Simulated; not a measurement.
# La4S4, PBEsol: a self-consistent calculation at fixed positions

Program: an electronic-structure code (development build), plane waves with its own PAW datasets. The cell is strained, with displaced atoms. It was generated, and needn't be a real material.

## Input

Lengths are in Å, energies in eV and positions fractional. Keys for the starting density, mixing and convergence are left out.

```yaml
crystal:
  lattice:
    - [-5.670923, 0.017126, 0.012124]
    - [-0.012124, -0.080409, 5.720392]
    - [2.812273, 5.705715, 2.773725]
  atoms:
    - { symbol: La, position: [0.993061, 0.004279, 0.98195] }
    - { symbol: La, position: [0.483198, 0.423626, 0.000696] }
    - { symbol: La, position: [0.766692, 0.752569, 0.482781] }
    - { symbol: La, position: [0.256976, 0.244095, 0.543462] }
    - { symbol: S, position: [0.776912, 0.22229, 0.502722] }
    - { symbol: S, position: [0.293186, 0.758889, 0.546678] }
    - { symbol: S, position: [0.989811, 0.560924, 0.005361] }
    - { symbol: S, position: [0.469628, 0.014951, 0.9977] }
kpoints:
  mp_grid: { grid: [4, 4, 3], shift: [0.5, 0.5, 0.5] }
magnetization:
  spin_polarized: false
scf:
  occupations: { method: cold, width: 0.2949 }
  lower_state_search: "off"
hamiltonian:
  pseudopotentials: { kind: paw }
  xc: pbesol
total_charge: 1
basis:
  ecutwfc: 420
```

## Result

- Free energy: -28211.6401 eV per cell, -3526.4550 eV per atom (its zero depends on the PAW datasets)
- Energy extrapolated to zero smearing: -28211.6316 eV per cell
- Valence electrons: 67
- k-points at the start of the run: 24
- Spin: not polarised

Electrons near each atom are the smooth valence density's integral over a sphere (radii in Å: La 1.40, S 1.32). The spheres may overlap, only waves up to 11 Å⁻¹ are summed, and the values aren't ionic charges.

| Atom | Electrons |
|---|---|
| La 1 | 8.37 |
| La 2 | 8.44 |
| La 3 | 8.24 |
| La 4 | 8.34 |
| S 5 | 5.50 |
| S 6 | 5.44 |
| S 7 | 5.44 |
| S 8 | 5.73 |

Long-wave Fourier components of the smooth valence density, as its integral over the cell times exp(-iG·r), in electrons:

| h k l | d, Å | Re | Im |
|---|---|---|---|
| 0 0 1 | 5.753 | 0.50 | 3.65 |
| 0 1 0 | 5.179 | 2.64 | -2.34 |
| 1 0 0 | 5.099 | 0.12 | -1.02 |
| 1 0 -1 | 5.074 | -4.01 | -1.66 |
| 0 1 1 | 5.065 | 1.28 | -1.20 |
| 1 1 0 | 4.035 | -0.92 | 3.87 |
| 1 -1 -1 | 4.018 | 0.23 | -6.31 |
| 1 -1 0 | 3.332 | 6.75 | -2.76 |
| 1 1 -1 | 3.328 | 5.42 | 3.09 |
| 1 1 1 | 3.280 | 6.07 | 4.39 |
| 1 -1 -2 | 3.257 | 6.02 | -4.20 |
| 0 1 -1 | 3.227 | -1.22 | -2.17 |
| 1 0 1 | 3.186 | 2.45 | -0.90 |
| 1 0 -2 | 3.168 | 4.79 | -0.99 |

This state isn't known to be the ground state.
